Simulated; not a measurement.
# P2Sr2Ag2, a composed functional: a self-consistent calculation at fixed positions

Program: an electronic-structure code (development build), plane waves with its own PAW datasets. The cell is strained, with displaced atoms. It was generated, and needn't be a real material.

## Input

Lengths are in Å, energies in eV and positions fractional. Keys for the starting density, mixing and convergence are left out.

```yaml
crystal:
  lattice:
    - [4.393347, 0.006975, -0.098054]
    - [-2.190633, 3.84213, 0.104362]
    - [-0.183031, 0.119269, 8.501631]
  atoms:
    - { symbol: P, position: [0.321754, 0.684902, 0.270175] }
    - { symbol: P, position: [0.661293, 0.310664, 0.750385] }
    - { symbol: Sr, position: [0.997338, 0.987482, 0.019784] }
    - { symbol: Sr, position: [0.93829, 0.933687, 0.509209] }
    - { symbol: Ag, position: [0.304258, 0.637103, 0.757227] }
    - { symbol: Ag, position: [0.663861, 0.348157, 0.252382] }
kpoints:
  mp_grid: { grid: [5, 5, 2], shift: [0.0, 0.5, 0.0] }
magnetization:
  spin_polarized: false
scf:
  occupations: { method: fermi_dirac }
  lower_state_search: "off"
hamiltonian:
  pseudopotentials: { kind: paw }
  xc: { exchange: rpw86, correlation: none }
basis:
  ecutwfc: 420
```

## Result

- Free energy: -23706.4076 eV per cell, -3951.0679 eV per atom (its zero depends on the PAW datasets)
- Energy extrapolated to zero smearing: -23706.4051 eV per cell
- Valence electrons: 68
- k-points at the start of the run: 26
- Spin: not polarised

Electrons near each atom are the smooth valence density's integral over a sphere (radii in Å: P 1.39, Sr 1.40, Ag 1.40). The spheres may overlap, only waves up to 11 Å⁻¹ are summed, and the values aren't ionic charges.

| Atom | Electrons |
|---|---|
| P 1 | 4.59 |
| P 2 | 4.56 |
| Sr 3 | 8.02 |
| Sr 4 | 8.04 |
| Ag 5 | 18.20 |
| Ag 6 | 18.21 |

Long-wave Fourier components of the smooth valence density, as the integral over the cell of the density times exp(-iG·r), in electrons:

| h k l | d, Å | Re | Im |
|---|---|---|---|
| 0 0 1 | 8.493 | -0.08 | -0.54 |
| 0 0 2 | 4.246 | -24.2 | 0.32 |
| 0 1 0 | 3.844 | -8.91 | 2.03 |
| 1 0 0 | 3.819 | -3.83 | 0.94 |
| 1 -1 0 | 3.806 | -4.91 | -1.38 |
| 1 -1 -1 | 3.543 | 21.0 | 1.87 |
| 0 1 1 | 3.541 | -17.2 | -2.80 |
| 1 0 -1 | 3.515 | -20.2 | -4.37 |
| 0 1 -1 | 3.465 | 17.6 | -0.09 |
| 1 0 1 | 3.452 | 20.9 | -0.53 |
| 1 -1 1 | 3.407 | -20.9 | -1.21 |
| 1 -1 -2 | 2.911 | 22.9 | 2.97 |
| 0 1 2 | 2.891 | 24.0 | 0.24 |
| 1 0 -2 | 2.874 | 18.9 | 5.06 |

This state isn't known to be the ground state.
